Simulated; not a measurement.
# Se8Te6Sr, PBE: a self-consistent calculation at fixed positions

Program: an electronic-structure code (development build), plane waves with its own PAW datasets. The cell is a known structure type with other elements put in, then strained and with its atoms displaced. It was generated, and needn't be a real material.

## Input

Lengths are in Å, energies in eV and positions fractional. Keys for the starting density, mixing and convergence are left out.

```yaml
crystal:
  lattice:
    - [5.265389, 3.093299, 4.405577]
    - [-5.049285, 2.965697, 4.235161]
    - [-0.002454, -6.003553, 4.282078]
  atoms:
    - { symbol: Se, position: [0.256511, 0.248145, 0.300949] }
    - { symbol: Se, position: [0.78971, 0.728462, 0.745276] }
    - { symbol: Te, position: [0.23809, 0.41438, 0.576538] }
    - { symbol: Te, position: [0.581229, 0.264966, 0.42485] }
    - { symbol: Te, position: [0.383058, 0.580368, 0.221168] }
    - { symbol: Te, position: [0.791374, 0.585396, 0.432197] }
    - { symbol: Te, position: [0.444233, 0.743719, 0.606813] }
    - { symbol: Te, position: [0.605057, 0.391391, 0.808526] }
    - { symbol: Se, position: [0.40993, 0.154171, 0.726907] }
    - { symbol: Se, position: [0.754974, 0.350774, 0.120537] }
    - { symbol: Se, position: [0.093203, 0.770355, 0.362003] }
    - { symbol: Se, position: [0.607068, 0.912987, 0.245492] }
    - { symbol: Se, position: [0.23987, 0.610976, 0.871884] }
    - { symbol: Se, position: [0.864987, 0.242009, 0.646785] }
    - { symbol: Sr, position: [0.994875, 0.99146, 0.015364] }
kpoints:
  mp_grid: { grid: [3, 3, 3], shift: [0.0, 0.0, 0.0] }
magnetization:
  spin_polarized: false
scf:
  occupations: { method: fermi_dirac }
  lower_state_search: "off"
hamiltonian:
  pseudopotentials: { kind: paw }
  xc: pbe
basis:
  ecutwfc: 420
```

## Result

- Free energy: -89169.9226 eV per cell, -5944.6615 eV per atom (its zero depends on the PAW datasets)
- Energy extrapolated to zero smearing: -89169.7807 eV per cell
- Valence electrons: 234
- k-points at the start of the run: 14
- Spin: not polarised

Electrons near each atom are the smooth valence density's integral over a sphere (radii in Å: Se 1.40, Te 1.40, Sr 1.40). The spheres may overlap, only waves up to 11 Å⁻¹ are summed, and the values aren't ionic charges.

| Atom | Electrons |
|---|---|
| Se 1 | 15.24 |
| Se 2 | 15.05 |
| Te 3 | 14.40 |
| Te 4 | 14.25 |
| Te 5 | 14.06 |
| Te 6 | 14.12 |
| Te 7 | 14.07 |
| Te 8 | 14.33 |
| Se 9 | 15.29 |
| Se 10 | 15.08 |
| Se 11 | 14.96 |
| Se 12 | 14.86 |
| Se 13 | 15.06 |
| Se 14 | 15.08 |
| Sr 15 | 7.95 |

Long-wave Fourier components of the smooth valence density, as its integral over the cell times exp(-iG·r), in electrons:

| h k l | d, Å | Re | Im |
|---|---|---|---|
| 1 0 0 | 7.528 | -32.4 | 5.00 |
| 0 0 1 | 7.374 | -38.1 | 3.10 |
| 0 1 0 | 7.225 | -40.0 | -8.57 |
| 1 0 1 | 5.281 | 2.59 | 1.88 |
| 1 1 0 | 5.273 | 13.4 | 17.8 |
| 1 0 -1 | 5.255 | 11.3 | 5.96 |
| 0 1 1 | 5.177 | 12.0 | -5.13 |
| 1 -1 0 | 5.154 | -1.21 | -8.06 |
| 0 1 -1 | 5.144 | 2.55 | 11.3 |
| 1 1 1 | 4.306 | 25.9 | -1.07 |
| 1 1 -1 | 4.273 | 21.5 | -0.70 |
| 1 -1 -1 | 4.227 | -3.36 | 4.58 |
| 1 -1 1 | 4.222 | -0.41 | 6.07 |
| 2 0 0 | 3.764 | -32.9 | 8.39 |

This state isn't known to be the ground state.
